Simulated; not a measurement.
# Li2Ti2O4, r2SCAN with spin-orbit coupling: a self-consistent calculation at fixed positions

Program: an electronic-structure code (development build), plane waves with its own PAW datasets. The cell is a known structure type with other elements put in, at an estimated volume. It was generated, and needn't be a real material.

## Input

Lengths are in Å, energies in eV and positions fractional. Keys for the starting density, mixing and convergence are left out.

```yaml
crystal:
  lattice:
    - [1.391439, 2.410042, 0.0]
    - [-1.391439, 2.410042, 0.0]
    - [0.0, -3.213384, 9.418378]
  atoms:
    - { symbol: Li, position: [0.0, 0.0, 0.0] }
    - { symbol: Li, position: [0.0, 0.0, 0.5] }
    - { symbol: Ti, position: [0.5, 0.5, 0.25], spin: 1, spin_axis: [0.0, -0.32291, 0.94643] }
    - { symbol: Ti, position: [0.5, 0.5, 0.75], spin: -1, spin_axis: [0.0, -0.32291, 0.94643] }
    - { symbol: O, position: [0.2375, 0.2375, 0.35625] }
    - { symbol: O, position: [0.2375, 0.2375, 0.85625] }
    - { symbol: O, position: [0.7625, 0.7625, 0.14375] }
    - { symbol: O, position: [0.7625, 0.7625, 0.64375] }
kpoints:
  mp_grid: { grid: [7, 7, 2], shift: [0.0, 0.0, 0.0] }
magnetization:
  noncollinear: true
  spin_orbit: true
scf:
  occupations: { method: gaussian, width: 0.245 }
hamiltonian:
  pseudopotentials: { kind: paw_fr }
  xc: r2scan
basis:
  ecutwfc: 500
```

## Result

- Free energy: -7701.4741 eV per cell, -962.6843 eV per atom (its zero depends on the PAW datasets)
- Energy extrapolated to zero smearing: -7701.4349 eV per cell
- Valence electrons: 54
- k-points at the start of the run: 32
- Spin: spinor wavefunctions
- Total spin moment of the cell: about (0.0, 0.0, 0.0) μB

Electrons near each atom are the smooth valence density's integral over a sphere (radii in Å: Li 1.40, Ti 1.40, O 0.95). The spheres may overlap, only waves up to 11 Å⁻¹ are summed, and the values aren't ionic charges. The spin moments are the program's own, under a smooth weight round each atom that overlaps its neighbours', so an atom can show some of a neighbour's spin and they needn't add up to the total.

| Atom | Electrons | Spin moment (x, y, z), μB |
|---|---|---|
| Li 1 | 3.53 | 0.00, 0.00, 0.00 |
| Li 2 | 3.53 | 0.00, 0.00, 0.00 |
| Ti 3 | 13.07 | 0.00, -0.18, 0.53 |
| Ti 4 | 13.07 | 0.00, 0.18, -0.53 |
| O 5 | 5.97 | 0.00, -0.05, 0.16 |
| O 6 | 5.97 | 0.00, 0.05, -0.16 |
| O 7 | 5.97 | 0.00, -0.05, 0.16 |
| O 8 | 5.97 | 0.00, 0.05, -0.16 |

Long-wave Fourier components of the smooth valence density, as the integral over the cell of the density times exp(-iG·r), in electrons:

| h k l | d, Å | Re | Im |
|---|---|---|---|
| 0 0 2 | 4.709 | -19.3 | 0.00 |
| 0 1 0 | 2.376 | -7.42 | 0.00 |
| 1 0 0 | 2.376 | -7.42 | 0.00 |
| 1 1 -2 | 2.376 | -7.42 | 0.00 |
| 0 0 4 | 2.355 | 1.67 | 0.00 |
| 0 1 -2 | 2.281 | 0.29 | 0.00 |
| 1 0 -2 | 2.281 | 0.29 | 0.00 |
| 1 1 0 | 2.281 | 0.29 | 0.00 |
| 0 1 2 | 1.991 | 24.4 | 0.00 |
| 1 0 2 | 1.991 | 24.4 | 0.00 |
| 1 1 -4 | 1.991 | 24.4 | 0.00 |
| 1 1 2 | 1.834 | -1.60 | 0.00 |
| 1 0 -4 | 1.834 | -1.60 | 0.00 |
| 0 1 -4 | 1.834 | -1.60 | 0.00 |

This state isn't known to be the ground state.
